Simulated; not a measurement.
# IF, revPBE0: a self-consistent calculation at fixed positions

Program: an electronic-structure code (development build), plane waves with its own PAW datasets. The cell is a known structure type with other elements put in, at an estimated volume. It was generated, and needn't be a real material.

## Input

Lengths are in Å, energies in eV and positions fractional. Keys for the starting density, mixing and convergence are left out.

```yaml
crystal:
  lattice:
    - [1.951468, 3.380037, 0.0]
    - [-1.951468, 3.380037, 0.0]
    - [0.0, 0.0, 4.005617]
  atoms:
    - { symbol: I, position: [0.0, 0.0, 0.0] }
    - { symbol: F, position: [0.3333, 0.3334, 0.5] }
kpoints:
  mp_grid: { grid: [3, 3, 3], shift: [0, 0, 0] }
magnetization:
  spin_polarized: false
scf:
  occupations: { method: fermi_dirac }
hamiltonian:
  pseudopotentials: { kind: paw }
  xc: revpbe0
basis:
  ecutwfc: 420
```

## Result

The hybrid ran on the mesh above. Its free energy and density were then corrected to a 5×5×5 mesh, by adding the change that a revPBE run showed between the two meshes.

- Free energy: -8326.7944 eV per cell, -4163.3972 eV per atom (its zero depends on the PAW datasets)
- Valence electrons: 24
- k-points at the start of the run: 8
- Spin: not polarised

Electrons near each atom are the smooth valence density's integral over a sphere (radii in Å: I 1.40, F 0.96). The spheres may overlap, only waves up to 11 Å⁻¹ are summed, and the values aren't ionic charges.

| Atom | Electrons |
|---|---|
| I 1 | 14.61 |
| F 2 | 6.57 |

Long-wave Fourier components of the smooth valence density, as its integral over the cell times exp(-iG·r), in electrons:

| h k l | d, Å | Re | Im |
|---|---|---|---|
| 0 0 1 | 4.006 | 6.01 | 0.00 |
| 0 1 0 | 3.380 | 7.92 | -5.04 |
| 1 1 0 | 3.380 | 7.93 | 5.04 |
| 1 0 0 | 3.380 | 7.93 | -5.04 |
| 0 1 1 | 2.583 | 11.2 | 4.33 |
| 0 1 -1 | 2.583 | 11.2 | 4.33 |
| 1 0 1 | 2.583 | 11.2 | 4.33 |
| 1 0 -1 | 2.583 | 11.2 | 4.33 |
| 1 1 1 | 2.583 | 11.2 | -4.33 |
| 1 1 -1 | 2.583 | 11.2 | -4.33 |
| 0 0 2 | 2.003 | 10.7 | 0.00 |
| 1 2 0 | 1.952 | 10.1 | 0.00 |
| 1 -1 0 | 1.952 | 10.1 | 0.00 |
| 2 1 0 | 1.952 | 10.1 | 0.00 |

This state isn't known to be the ground state.
